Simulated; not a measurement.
# V2Sr2Se6, a composed functional: a self-consistent calculation at fixed positions

Program: an electronic-structure code (development build), plane waves with its own PAW datasets. The cell is a known structure type with other elements put in, at an estimated volume. It was generated, and needn't be a real material.

## Input

Lengths are in Å, energies in eV and positions fractional. Keys for the starting density, mixing and convergence are left out.

```yaml
crystal:
  lattice:
    - [3.44137461, 5.96063352, 0.0]
    - [-3.44137461, 5.96063352, 0.0]
    - [0.0, 0.0, 5.76473241]
  atoms:
    - { symbol: V, position: [0.0, 0.0, 0.0] }
    - { symbol: V, position: [0.0, 0.0, 0.5] }
    - { symbol: Sr, position: [0.3333, 0.3334, 0.75] }
    - { symbol: Sr, position: [0.6666, 0.6667, 0.25] }
    - { symbol: Se, position: [0.1684, 0.1684, 0.25] }
    - { symbol: Se, position: [0.8316, 0.3368, 0.75] }
    - { symbol: Se, position: [0.6632, 0.1684, 0.25] }
    - { symbol: Se, position: [0.8316, 0.8316, 0.75] }
    - { symbol: Se, position: [0.1684, 0.6632, 0.25] }
    - { symbol: Se, position: [0.3368, 0.8316, 0.75] }
kpoints:
  mp_grid: { grid: [3, 3, 3], shift: [0.0, 0.0, 0.0] }
magnetization:
  spin_polarized: false
scf:
  occupations: { method: fermi_dirac, width: 0.0675 }
  lower_state_search: "off"
hamiltonian:
  pseudopotentials: { kind: paw }
  xc: { exchange: rpbe, correlation: lda }
basis:
  ecutwfc: 420
```

## Result

- Free energy: -46160.4575 eV per cell, -4616.0457 eV per atom (its zero depends on the PAW datasets)
- Energy extrapolated to zero smearing: -46160.3831 eV per cell
- Valence electrons: 142
- k-points at the start of the run: 8
- Spin: not polarised

Electrons near each atom are the smooth valence density's integral over a sphere (radii in Å: V 1.40, Sr 1.40, Se 1.40). The spheres may overlap, only waves up to 11 Å⁻¹ are summed, and the values aren't ionic charges.

| Atom | Electrons |
|---|---|
| V 1 | 12.41 |
| V 2 | 12.41 |
| Sr 3 | 7.91 |
| Sr 4 | 7.91 |
| Se 5 | 15.19 |
| Se 6 | 15.19 |
| Se 7 | 15.19 |
| Se 8 | 15.19 |
| Se 9 | 15.19 |
| Se 10 | 15.19 |

Long-wave Fourier components of the smooth valence density, as its integral over the cell times exp(-iG·r), in electrons:

| h k l | d, Å | Re | Im |
|---|---|---|---|
| 0 1 0 | 5.961 | 28.3 | 0.00 |
| 1 0 0 | 5.961 | 28.3 | 0.00 |
| 1 1 0 | 5.961 | 28.3 | 0.00 |
| 0 1 1 | 4.144 | -12.3 | 0.00 |
| 0 1 -1 | 4.144 | 12.3 | 0.00 |
| 1 0 1 | 4.144 | -12.3 | 0.00 |
| 1 0 -1 | 4.144 | 12.3 | 0.00 |
| 1 1 1 | 4.144 | 12.3 | 0.00 |
| 1 1 -1 | 4.144 | -12.3 | 0.00 |
| 1 -1 0 | 3.441 | 4.88 | 0.01 |
| 1 2 0 | 3.441 | 4.88 | 0.00 |
| 2 1 0 | 3.441 | 4.88 | 0.00 |
| 0 2 0 | 2.980 | -20.7 | 0.00 |
| 2 0 0 | 2.980 | -20.7 | 0.00 |

This state isn't known to be the ground state.
